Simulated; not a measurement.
# Nd2Cu2Si2, PBE with spin-orbit coupling: a self-consistent calculation at fixed positions

Program: an electronic-structure code (development build), plane waves with its own PAW datasets. The cell matches entry 1542215 of the Crystallography Open Database, at 0.966 times its volume per atom.

## Input

Lengths are in Å, energies in eV and positions fractional. Keys for the starting density, mixing and convergence are left out.

```yaml
crystal:
  lattice:
    - [4.16122492, 0.0, 0.0]
    - [-2.08061246, 3.6037295, 0.0]
    - [0.0, 0.0, 7.73137798]
  atoms:
    - { symbol: Nd, position: [0.0, 0.0, 0.0], spin: 3, spin_axis: [0.0, 0.0, 1.0] }
    - { symbol: Nd, position: [0.0, 0.0, 0.5], spin: 3, spin_axis: [0.0, 0.0, 1.0] }
    - { symbol: Cu, position: [0.3333, 0.6667, 0.25], spin: 1, spin_axis: [0.0, 0.0, 1.0] }
    - { symbol: Cu, position: [0.6666, 0.3333, 0.75], spin: 1, spin_axis: [0.0, 0.0, 1.0] }
    - { symbol: Si, position: [0.3333, 0.6667, 0.75] }
    - { symbol: Si, position: [0.6666, 0.3333, 0.25] }
kpoints:
  mp_grid: { grid: [5, 5, 3], shift: [0.0, 0.0, 0.5] }
magnetization:
  noncollinear: true
  spin_orbit: true
scf:
  occupations: { method: fermi_dirac }
hamiltonian:
  pseudopotentials: { kind: paw_fr }
  xc: pbe
basis:
  ecutwfc: 420
```

## Result

- Free energy: -29202.4370 eV per cell, -4867.0728 eV per atom (its zero depends on the PAW datasets)
- Energy extrapolated to zero smearing: -29202.3233 eV per cell
- Valence electrons: 74
- k-points at the start of the run: 30
- Spin: spinor wavefunctions
- Total spin moment of the cell: about (0.0, 0.0, 6.0) μB

Electrons near each atom are the smooth valence density's integral over a sphere (radii in Å: Nd 1.40, Cu 1.40, Si 1.40). The spheres may overlap, only waves up to 11 Å⁻¹ are summed, and the values aren't ionic charges. The spin moments are the program's own, under a smooth weight round each atom that overlaps its neighbours', so an atom can show some of a neighbour's spin and they needn't add up to the total.

| Atom | Electrons | Spin moment (x, y, z), μB |
|---|---|---|
| Nd 1 | 11.59 | 0.00, -0.30, 2.79 |
| Nd 2 | 11.59 | 0.00, 0.30, 2.79 |
| Cu 3 | 18.76 | 0.00, 0.00, -0.01 |
| Cu 4 | 18.76 | 0.00, 0.00, -0.01 |
| Si 5 | 3.45 | 0.00, 0.00, -0.05 |
| Si 6 | 3.45 | 0.00, 0.00, -0.05 |

Long-wave Fourier components of the smooth valence density, as its integral over the cell times exp(-iG·r), in electrons:

| h k l | d, Å | Re | Im |
|---|---|---|---|
| 0 0 2 | 3.866 | -18.8 | 0.00 |
| 0 1 0 | 3.604 | -1.34 | 0.00 |
| 1 0 0 | 3.604 | -1.36 | -0.01 |
| 1 -1 0 | 3.604 | -1.36 | -0.01 |
| 0 1 1 | 3.266 | 23.7 | 0.00 |
| 0 1 -1 | 3.266 | -23.7 | 0.00 |
| 1 0 1 | 3.266 | -23.7 | -0.01 |
| 1 0 -1 | 3.266 | 23.7 | 0.01 |
| 1 -1 1 | 3.266 | 23.7 | 0.01 |
| 1 -1 -1 | 3.266 | -23.7 | -0.01 |
| 0 1 2 | 2.636 | 25.2 | 0.00 |
| 0 1 -2 | 2.636 | 25.2 | 0.00 |
| 1 0 2 | 2.636 | 25.2 | 0.00 |
| 1 0 -2 | 2.636 | 25.2 | 0.00 |

This state isn't known to be the ground state. An open f shell has many self-consistent states, and a run often ends in a higher one.
